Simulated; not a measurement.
# O2GaLi, B3LYP5: a self-consistent calculation at fixed positions

Program: an electronic-structure code (development build), plane waves with its own PAW datasets. The cell matches entry 1541860 of the Crystallography Open Database, at 1.021 times its volume per atom.

## Input

Lengths are in Å, energies in eV and positions fractional. Keys for the starting density, mixing and convergence are left out.

```yaml
crystal:
  lattice:
    - [2.931604, 0.0, 0.0]
    - [-1.465802, 2.538844, 0.0]
    - [-1.465802, 0.846281, 4.85563]
  atoms:
    - { symbol: O, position: [0.2417, 0.7583, 0.7251] }
    - { symbol: O, position: [0.7583, 0.2417, 0.2749] }
    - { symbol: Ga, position: [0.5, 0.5, 0.5] }
    - { symbol: Li, position: [0.0, 0.0, 0.0] }
kpoints:
  mp_grid: { grid: [5, 5, 2], shift: [0, 0, 0] }
magnetization:
  spin_polarized: false
scf:
  occupations: { method: gaussian, width: 0.018 }
hamiltonian:
  pseudopotentials: { kind: paw }
  xc: b3lyp5
basis:
  ecutwfc: 420
```

## Result

The hybrid ran on the mesh above. Its free energy and density were then corrected to a 7×7×4 mesh, by adding the change that a BLYP run showed between the two meshes.

- Free energy: -5133.7345 eV per cell, -1283.4336 eV per atom (its zero depends on the PAW datasets)
- Valence electrons: 28
- k-points at the start of the run: 18
- Spin: not polarised

Electrons near each atom are the smooth valence density's integral over a sphere (radii in Å: O 0.95, Ga 1.40, Li 1.40). The spheres may overlap, only waves up to 11 Å⁻¹ are summed, and the values aren't ionic charges.

| Atom | Electrons |
|---|---|
| O 1 | 5.79 |
| O 2 | 5.79 |
| Ga 3 | 12.80 |
| Li 4 | 3.21 |

Long-wave Fourier components of the smooth valence density, as its integral over the cell times exp(-iG·r), in electrons:

| h k l | d, Å | Re | Im |
|---|---|---|---|
| 0 0 1 | 4.856 | -10.2 | 0.00 |
| 1 0 0 | 2.501 | -6.04 | 0.00 |
| 1 -1 -1 | 2.501 | -6.04 | 0.00 |
| 0 1 0 | 2.501 | -6.04 | 0.00 |
| 0 0 2 | 2.428 | 2.37 | 0.00 |
| 1 0 -1 | 2.397 | 2.01 | 0.00 |
| 1 -1 0 | 2.397 | 2.01 | 0.00 |
| 0 1 1 | 2.397 | 2.01 | 0.00 |
| 1 0 1 | 2.083 | 15.1 | 0.00 |
| 0 1 -1 | 2.083 | 15.1 | 0.00 |
| 1 -1 -2 | 2.083 | 15.1 | 0.00 |
| 0 1 2 | 1.914 | -3.85 | 0.00 |
| 1 0 -2 | 1.914 | -3.85 | 0.00 |
| 1 -1 1 | 1.914 | -3.85 | 0.00 |

This state isn't known to be the ground state.
